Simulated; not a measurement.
# Ni4H4Sn4Ce4, PBE: a self-consistent calculation at fixed positions

Program: an electronic-structure code (development build), plane waves with its own PAW datasets. The cell is strained, with displaced atoms. It was generated, and needn't be a real material.

## Input

Lengths are in Å, energies in eV and positions fractional. Keys for the starting density, mixing and convergence are left out.

```yaml
crystal:
  lattice:
    - [7.442567, -0.085497, -0.020909]
    - [-0.099766, 8.872019, -0.092652]
    - [-0.012705, -0.048246, 4.365729]
  atoms:
    - { symbol: Ni, position: [0.787318, 0.902472, 0.254299] }
    - { symbol: Ni, position: [0.21856, 0.098331, 0.746151] }
    - { symbol: Ni, position: [0.707279, 0.401717, 0.758023] }
    - { symbol: Ni, position: [0.281859, 0.602844, 0.231169] }
    - { symbol: H, position: [0.435431, 0.076585, 0.767519] }
    - { symbol: H, position: [0.562228, 0.929089, 0.25265] }
    - { symbol: H, position: [0.063552, 0.569231, 0.259154] }
    - { symbol: H, position: [0.931302, 0.424569, 0.763451] }
    - { symbol: Sn, position: [0.669473, 0.581958, 0.258625] }
    - { symbol: Sn, position: [0.328786, 0.421301, 0.743082] }
    - { symbol: Sn, position: [0.82896, 0.075726, 0.77093] }
    - { symbol: Sn, position: [0.178325, 0.916652, 0.251604] }
    - { symbol: Ce, position: [0.014522, 0.305861, 0.211649] }
    - { symbol: Ce, position: [0.999097, 0.700889, 0.706759] }
    - { symbol: Ce, position: [0.488825, 0.805971, 0.714634] }
    - { symbol: Ce, position: [0.517932, 0.189968, 0.221054] }
kpoints:
  mp_grid: { grid: [3, 2, 4], shift: [0.5, 0.0, 0.5] }
magnetization:
  spin_polarized: false
scf:
  occupations: { method: fermi_dirac }
  lower_state_search: "off"
hamiltonian:
  pseudopotentials: { kind: paw }
  xc: pbe
basis:
  ecutwfc: 420
```

## Result

- Free energy: -73829.7614 eV per cell, -4614.3601 eV per atom (its zero depends on the PAW datasets)
- Energy extrapolated to zero smearing: -73829.2690 eV per cell
- Valence electrons: 180
- k-points at the start of the run: 12
- Spin: not polarised

Electrons near each atom are the smooth valence density's integral over a sphere (radii in Å: Ni 1.38, H 0.66, Sn 1.40, Ce 1.40). The spheres may overlap, only waves up to 11 Å⁻¹ are summed, and the values aren't ionic charges.

| Atom | Electrons |
|---|---|
| Ni 1 | 17.56 |
| Ni 2 | 17.58 |
| Ni 3 | 17.56 |
| Ni 4 | 17.59 |
| H 5 | 0.68 |
| H 6 | 0.67 |
| H 7 | 0.68 |
| H 8 | 0.67 |
| Sn 9 | 12.28 |
| Sn 10 | 12.28 |
| Sn 11 | 12.33 |
| Sn 12 | 12.32 |
| Ce 13 | 9.30 |
| Ce 14 | 9.30 |
| Ce 15 | 9.32 |
| Ce 16 | 9.31 |

Long-wave Fourier components of the smooth valence density, as its integral over the cell times exp(-iG·r), in electrons:

| h k l | d, Å | Re | Im |
|---|---|---|---|
| 0 1 0 | 8.869 | 1.09 | 1.29 |
| 1 0 0 | 7.441 | -1.18 | -1.16 |
| 1 -1 0 | 5.766 | 15.1 | -0.32 |
| 1 1 0 | 5.637 | 17.4 | 1.23 |
| 0 2 0 | 4.434 | 22.0 | 0.22 |
| 0 0 1 | 4.365 | 1.68 | -0.11 |
| 0 1 -1 | 3.950 | -32.6 | -5.78 |
| 0 1 1 | 3.883 | 31.1 | -6.11 |
| 1 -2 0 | 3.848 | 25.5 | 0.94 |
| 1 0 -1 | 3.775 | -0.24 | 1.28 |
| 1 2 0 | 3.772 | -27.0 | 1.71 |
| 1 0 1 | 3.755 | 0.88 | -0.94 |
| 2 0 0 | 3.720 | -48.7 | -1.95 |
| 1 -1 1 | 3.496 | 17.6 | 4.69 |

This state isn't known to be the ground state.
